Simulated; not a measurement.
# Sc2Si4N, a composed functional: a self-consistent calculation at fixed positions

Program: an electronic-structure code (development build), plane waves with its own PAW datasets. The cell is a crystal's, with a point defect. It was generated, and needn't be a real material.

## Input

Lengths are in Å, energies in eV and positions fractional. Keys for the starting density, mixing and convergence are left out.

```yaml
crystal:
  lattice:
    - [5.561487, 3.198103, 0.061125]
    - [-1.881917, 3.246753, 0.036484]
    - [0.013028, 0.052067, 4.024549]
  atoms:
    - { symbol: Sc, position: [0.014909, 0.969966, 0.002996] }
    - { symbol: Sc, position: [0.497296, 0.507191, 0.993062] }
    - { symbol: Si, position: [0.165617, 0.466206, 0.506515] }
    - { symbol: Si, position: [0.675815, 0.021872, 0.520796] }
    - { symbol: Si, position: [0.338394, 0.004157, 0.493519] }
    - { symbol: Si, position: [0.824231, 0.507787, 0.482921] }
    - { symbol: "N", position: [0.68007, 0.067559, 0.924633] }
kpoints:
  mp_grid: { grid: [2, 4, 3], shift: [0, 0, 0] }
magnetization:
  spin_polarized: false
scf:
  occupations: { method: fermi_dirac }
hamiltonian:
  pseudopotentials: { kind: paw }
  xc: { exchange: pbe, correlation: pbe, exx: { coeff: 0.421 } }
total_charge: 2
basis:
  ecutwfc: 420
```

## Result

The hybrid ran on the mesh above. Its free energy and density were then corrected to a 3×5×5 mesh, by adding the change that a PBE run showed between the two meshes.

- Free energy: -7228.9477 eV per cell, -1032.7068 eV per atom (its zero depends on the PAW datasets)
- Valence electrons: 41
- k-points at the start of the run: 14
- Spin: not polarised

Electrons near each atom are the smooth valence density's integral over a sphere (radii in Å: Sc 1.40, Si 1.40, N 1.02). The spheres may overlap, only waves up to 11 Å⁻¹ are summed, and the values aren't ionic charges.

| Atom | Electrons |
|---|---|
| Sc 1 | 9.33 |
| Sc 2 | 9.46 |
| Si 3 | 3.81 |
| Si 4 | 4.91 |
| Si 5 | 3.89 |
| Si 6 | 3.88 |
| N 7 | 5.10 |

Long-wave Fourier components of the smooth valence density, as its integral over the cell times exp(-iG·r), in electrons:

| h k l | d, Å | Re | Im |
|---|---|---|---|
| 1 0 0 | 6.415 | -2.06 | 3.37 |
| 0 0 1 | 4.023 | 11.2 | 2.07 |
| 0 1 0 | 3.752 | 3.61 | -0.58 |
| 1 0 1 | 3.438 | -3.05 | 0.94 |
| 1 0 -1 | 3.380 | 0.16 | 3.52 |
| 1 -1 0 | 3.244 | 7.69 | 0.89 |
| 1 1 0 | 3.234 | 10.4 | 4.09 |
| 2 0 0 | 3.207 | 7.85 | -3.77 |
| 0 1 1 | 2.771 | 3.19 | 1.59 |
| 0 1 -1 | 2.718 | 1.86 | -0.71 |
| 1 1 1 | 2.553 | 10.3 | 3.21 |
| 1 -1 -1 | 2.534 | 10.5 | 1.51 |
| 2 0 1 | 2.531 | 11.3 | -3.61 |
| 1 -1 1 | 2.517 | 8.15 | -0.29 |

This state isn't known to be the ground state.
